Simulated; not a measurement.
# Pd2Co4, r2SCAN: a self-consistent calculation at fixed positions

Program: an electronic-structure code (development build), plane waves with its own PAW datasets. The cell is a known structure type with other elements put in, at an estimated volume. It was generated, and needn't be a real material.

## Input

Lengths are in Å, energies in eV and positions fractional. Keys for the starting density, mixing and convergence are left out.

```yaml
crystal:
  lattice:
    - [0.0, 3.378451, 3.378451]
    - [3.378451, 0.0, 3.378451]
    - [3.378451, 3.378451, 0.0]
  atoms:
    - { symbol: Pd, position: [0.0, 0.0, 0.0] }
    - { symbol: Pd, position: [0.25, 0.25, 0.25] }
    - { symbol: Co, position: [0.625, 0.625, 0.625] }
    - { symbol: Co, position: [0.125, 0.625, 0.625] }
    - { symbol: Co, position: [0.625, 0.625, 0.125] }
    - { symbol: Co, position: [0.625, 0.125, 0.625] }
kpoints:
  mp_grid: { grid: [5, 5, 5], shift: [0.0, 0.0, 0.0] }
magnetization:
  spin_polarized: false
scf:
  occupations: { method: cold, width: 0.0765 }
  lower_state_search: "off"
hamiltonian:
  pseudopotentials: { kind: paw }
  xc: r2scan
basis:
  ecutwfc: 500
```

## Result

- Free energy: -34493.9252 eV per cell, -5748.9875 eV per atom (its zero depends on the PAW datasets)
- Energy extrapolated to zero smearing: -34493.9200 eV per cell
- Valence electrons: 104
- k-points at the start of the run: 10
- Spin: not polarised

Electrons near each atom are the smooth valence density's integral over a sphere (radii in Å: Pd 1.40, Co 1.39). The spheres may overlap, only waves up to 11 Å⁻¹ are summed, and the values aren't ionic charges.

| Atom | Electrons |
|---|---|
| Pd 1 | 17.29 |
| Pd 2 | 17.29 |
| Co 3 | 16.78 |
| Co 4 | 16.78 |
| Co 5 | 16.78 |
| Co 6 | 16.78 |

Long-wave Fourier components of the smooth valence density, as its integral over the cell times exp(-iG·r), in electrons:

| h k l | d, Å | Re | Im |
|---|---|---|---|
| 0 1 0 | 3.901 | -6.12 | 6.12 |
| 1 0 0 | 3.901 | -6.12 | 6.12 |
| 1 1 1 | 3.901 | -6.12 | -6.12 |
| 0 0 1 | 3.901 | -6.12 | 6.12 |
| 1 1 2 | 2.389 | 18.7 | 0.00 |
| 1 2 1 | 2.389 | 18.7 | 0.00 |
| 1 -1 0 | 2.389 | 18.7 | 0.00 |
| 2 1 1 | 2.389 | 18.7 | 0.00 |
| 0 1 -1 | 2.389 | 18.7 | 0.00 |
| 1 0 -1 | 2.389 | 18.7 | 0.00 |
| 0 2 1 | 2.037 | 21.3 | 21.3 |
| 1 2 2 | 2.037 | 21.3 | -21.3 |
| 2 0 1 | 2.037 | 21.3 | 21.3 |
| 2 1 2 | 2.037 | 21.3 | -21.3 |

This state isn't known to be the ground state.
